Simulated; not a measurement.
# Ti2S2, HSE06: a self-consistent calculation at fixed positions

Program: an electronic-structure code (development build), plane waves with its own PAW datasets. The cell is strained, with displaced atoms. It was generated, and needn't be a real material.

## Input

Lengths are in Å, energies in eV and positions fractional. Keys for the starting density, mixing and convergence are left out.

```yaml
crystal:
  lattice:
    - [3.283937, -0.028527, -0.015017]
    - [-1.666674, 2.912113, -0.017015]
    - [-0.029041, -0.054763, 6.470077]
  atoms:
    - { symbol: Ti, position: [0.417175, 0.777674, 0.280806], spin: 1.0 }
    - { symbol: Ti, position: [0.59415, 0.289973, 0.790049], spin: 1.0 }
    - { symbol: S, position: [0.034595, 0.976804, 0.04516], spin: 0.0 }
    - { symbol: S, position: [0.022764, 0.972099, 0.522016], spin: 0.0 }
kpoints:
  mp_grid: { grid: [4, 4, 2], shift: [0, 0, 0] }
magnetization:
  spin_polarized: true
scf:
  occupations: { method: fermi_dirac }
hamiltonian:
  pseudopotentials: { kind: paw }
  xc: hse06
basis:
  ecutwfc: 420
```

## Result

The hybrid ran on the mesh above. Its free energy and density were then corrected to a 6×6×3 mesh, by adding the change that a PBE run showed between the two meshes.

- Free energy: -6807.4827 eV per cell, -1701.8707 eV per atom (its zero depends on the PAW datasets)
- Valence electrons: 36
- k-points at the start of the run: 20
- Spin: collinear
- Total spin moment of the cell: about 0.0 μB

Electrons near each atom are the smooth valence density's integral over a sphere (radii in Å: Ti 1.40, S 1.32). The spheres may overlap, only waves up to 11 Å⁻¹ are summed, and the values aren't ionic charges. The spin moments are the program's own, from other spheres that don't overlap.

| Atom | Electrons | Spin moment, μB |
|---|---|---|
| Ti 1 | 11.23 | -0.03 |
| Ti 2 | 10.94 | -0.01 |
| S 3 | 5.74 | 0.00 |
| S 4 | 5.69 | 0.00 |

Long-wave Fourier components of the smooth valence density, as its integral over the cell times exp(-iG·r), in electrons:

| h k l | d, Å | Re | Im |
|---|---|---|---|
| 0 0 1 | 6.469 | 0.43 | -0.86 |
| 0 0 2 | 3.235 | -8.57 | 4.25 |
| 0 1 0 | 2.897 | 4.37 | 0.98 |
| 1 -1 0 | 2.878 | -2.21 | -2.92 |
| 1 0 0 | 2.836 | -7.07 | -0.52 |
| 0 1 -1 | 2.661 | -13.2 | 0.16 |
| 1 -1 1 | 2.630 | 10.7 | -0.77 |
| 1 -1 -1 | 2.629 | -10.4 | -4.29 |
| 0 1 1 | 2.627 | 11.6 | -5.85 |
| 1 0 -1 | 2.613 | 6.18 | 1.31 |
| 1 0 1 | 2.582 | -6.79 | 1.35 |
| 0 1 -2 | 2.177 | 1.77 | 1.23 |
| 0 0 3 | 2.156 | -1.05 | 0.16 |
| 1 -1 2 | 2.151 | 7.09 | -3.03 |

This state isn't known to be the ground state. A hybrid can settle in a wrong state on a partly filled d or f shell, so these values are doubtful.
